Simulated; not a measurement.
# SnRb2F6, PBE: a self-consistent calculation at fixed positions

Program: an electronic-structure code (development build), plane waves with its own PAW datasets. The cell is a known structure type with other elements put in, then strained and with its atoms displaced. It was generated, and needn't be a real material.

## Input

Lengths are in Å, energies in eV and positions fractional. Keys for the starting density, mixing and convergence are left out.

```yaml
crystal:
  lattice:
    - [0.099519, 4.589884, 4.298516]
    - [4.790298, 0.140414, 4.257621]
    - [4.847826, 4.606517, 0.082886]
  atoms:
    - { symbol: Sn, position: [0.006423, 0.019622, 0.99836] }
    - { symbol: Rb, position: [0.270857, 0.212939, 0.278553] }
    - { symbol: Rb, position: [0.800897, 0.736383, 0.733344] }
    - { symbol: F, position: [0.763435, 0.227385, 0.200766] }
    - { symbol: F, position: [0.215656, 0.804833, 0.197776] }
    - { symbol: F, position: [0.262179, 0.795158, 0.791414] }
    - { symbol: F, position: [0.779741, 0.219458, 0.786356] }
    - { symbol: F, position: [0.204776, 0.221485, 0.80122] }
    - { symbol: F, position: [0.85728, 0.792094, 0.150442] }
kpoints:
  mp_grid: { grid: [4, 4, 4], shift: [0.0, 0.0, 0.0] }
magnetization:
  spin_polarized: false
scf:
  occupations: { method: fermi_dirac }
  lower_state_search: "off"
hamiltonian:
  pseudopotentials: { kind: paw }
  xc: pbe
basis:
  ecutwfc: 420
```

## Result

- Free energy: -17413.1085 eV per cell, -1934.7898 eV per atom (its zero depends on the PAW datasets)
- Energy extrapolated to zero smearing: -17413.1085 eV per cell
- Valence electrons: 74
- k-points at the start of the run: 36
- Spin: not polarised

Electrons near each atom are the smooth valence density's integral over a sphere (radii in Å: Sn 1.40, Rb 1.40, F 0.96). The spheres may overlap, only waves up to 11 Å⁻¹ are summed, and the values aren't ionic charges.

| Atom | Electrons |
|---|---|
| Sn 1 | 14.80 |
| Rb 2 | 7.44 |
| Rb 3 | 7.44 |
| F 4 | 6.74 |
| F 5 | 6.80 |
| F 6 | 6.72 |
| F 7 | 6.73 |
| F 8 | 6.90 |
| F 9 | 6.97 |

Long-wave Fourier components of the smooth valence density, as its integral over the cell times exp(-iG·r), in electrons:

| h k l | d, Å | Re | Im |
|---|---|---|---|
| 1 1 1 | 5.313 | 22.5 | -2.66 |
| 0 0 1 | 5.177 | 22.3 | 1.44 |
| 1 0 0 | 5.170 | 20.7 | -1.88 |
| 0 1 0 | 5.100 | 20.8 | -1.74 |
| 0 1 1 | 4.767 | 12.1 | -1.15 |
| 1 0 1 | 4.525 | 12.3 | 0.87 |
| 1 1 0 | 4.235 | 14.0 | -1.27 |
| 1 1 2 | 3.338 | 10.6 | -1.33 |
| 1 -1 0 | 3.228 | 6.44 | -5.23 |
| 1 2 1 | 3.180 | 9.69 | 0.21 |
| 1 0 -1 | 3.153 | 11.2 | 0.94 |
| 2 1 1 | 3.136 | 7.64 | -4.16 |
| 0 1 -1 | 3.050 | 9.52 | 2.33 |
| 1 2 2 | 2.869 | 0.34 | -0.61 |

This state isn't known to be the ground state.
